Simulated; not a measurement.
# FeSnAg2S4, PBE with spin-orbit coupling: a self-consistent calculation at fixed positions

Program: an electronic-structure code (development build), plane waves with its own PAW datasets. The cell is strained, with displaced atoms. It was generated, and needn't be a real material.

## Input

Lengths are in Å, energies in eV and positions fractional. Keys for the starting density, mixing and convergence are left out.

```yaml
crystal:
  lattice:
    - [-0.056346, 5.794459, 0.272371]
    - [5.60322, -0.056346, -0.07662]
    - [2.846586, 2.609023, -5.480848]
  atoms:
    - { symbol: Fe, position: [0.992645, 0.013904, 0.977616], spin: 4, spin_axis: [-0.00971, 0.99885, 0.04695] }
    - { symbol: Sn, position: [0.5212, 0.487769, 0.00098] }
    - { symbol: Ag, position: [0.225326, 0.771392, 0.508633] }
    - { symbol: Ag, position: [0.734316, 0.247913, 0.48355] }
    - { symbol: S, position: [0.351876, 0.369105, 0.753358] }
    - { symbol: S, position: [0.62051, 0.097633, 0.289102] }
    - { symbol: S, position: [0.920247, 0.860241, 0.718061] }
    - { symbol: S, position: [0.12632, 0.645635, 0.247268] }
kpoints:
  mp_grid: { grid: [4, 4, 3], shift: [0.5, 0.0, 0.5] }
magnetization:
  noncollinear: true
  spin_orbit: true
scf:
  occupations: { method: cold, width: 0.0325 }
hamiltonian:
  pseudopotentials: { kind: paw_fr }
  xc: pbe
basis:
  ecutwfc: 420
```

## Result

- Free energy: -29300.7095 eV per cell, -3662.5887 eV per atom (its zero depends on the PAW datasets)
- Energy extrapolated to zero smearing: -29300.7095 eV per cell
- Valence electrons: 92
- k-points at the start of the run: 48
- Spin: spinor wavefunctions
- Total spin moment of the cell: about (0.7, 3.9, -0.5) μB

Electrons near each atom are the smooth valence density's integral over a sphere (radii in Å: Fe 1.40, Sn 1.40, Ag 1.40, S 1.32). The spheres may overlap, only waves up to 11 Å⁻¹ are summed, and the values aren't ionic charges. The spin moments are the program's own, under a smooth weight round each atom that overlaps its neighbours', so an atom can show some of a neighbour's spin and they needn't add up to the total.

| Atom | Electrons | Spin moment (x, y, z), μB |
|---|---|---|
| Fe 1 | 15.15 | 0.59, 3.08, -0.41 |
| Sn 2 | 12.18 | 0.00, -0.01, 0.00 |
| Ag 3 | 18.55 | 0.01, 0.06, -0.01 |
| Ag 4 | 18.32 | 0.01, 0.05, -0.01 |
| S 5 | 5.38 | 0.02, 0.09, -0.01 |
| S 6 | 5.66 | 0.01, 0.05, -0.01 |
| S 7 | 5.66 | 0.02, 0.09, -0.01 |
| S 8 | 5.32 | 0.02, 0.10, -0.01 |

Long-wave Fourier components of the smooth valence density, as its integral over the cell times exp(-iG·r), in electrons:

| h k l | d, Å | Re | Im |
|---|---|---|---|
| 0 0 1 | 5.559 | -9.51 | 1.12 |
| 1 0 0 | 5.332 | 4.96 | 0.60 |
| 0 1 1 | 5.054 | -2.74 | -0.94 |
| 0 1 0 | 4.952 | 5.91 | -1.06 |
| 1 0 1 | 4.940 | 5.59 | 4.14 |
| 1 -1 0 | 4.057 | -6.93 | -6.86 |
| 1 1 1 | 3.985 | -6.73 | -3.30 |
| 1 -1 -1 | 3.416 | 46.8 | -9.80 |
| 1 1 0 | 3.312 | 47.3 | 12.9 |
| 1 0 -1 | 3.260 | -0.51 | -2.04 |
| 1 1 2 | 3.170 | 45.1 | -6.12 |
| 1 -1 1 | 3.154 | 45.8 | 18.0 |
| 0 1 2 | 3.127 | 10.7 | 1.23 |
| 0 1 -1 | 3.055 | 1.63 | -2.63 |

This state isn't known to be the ground state.
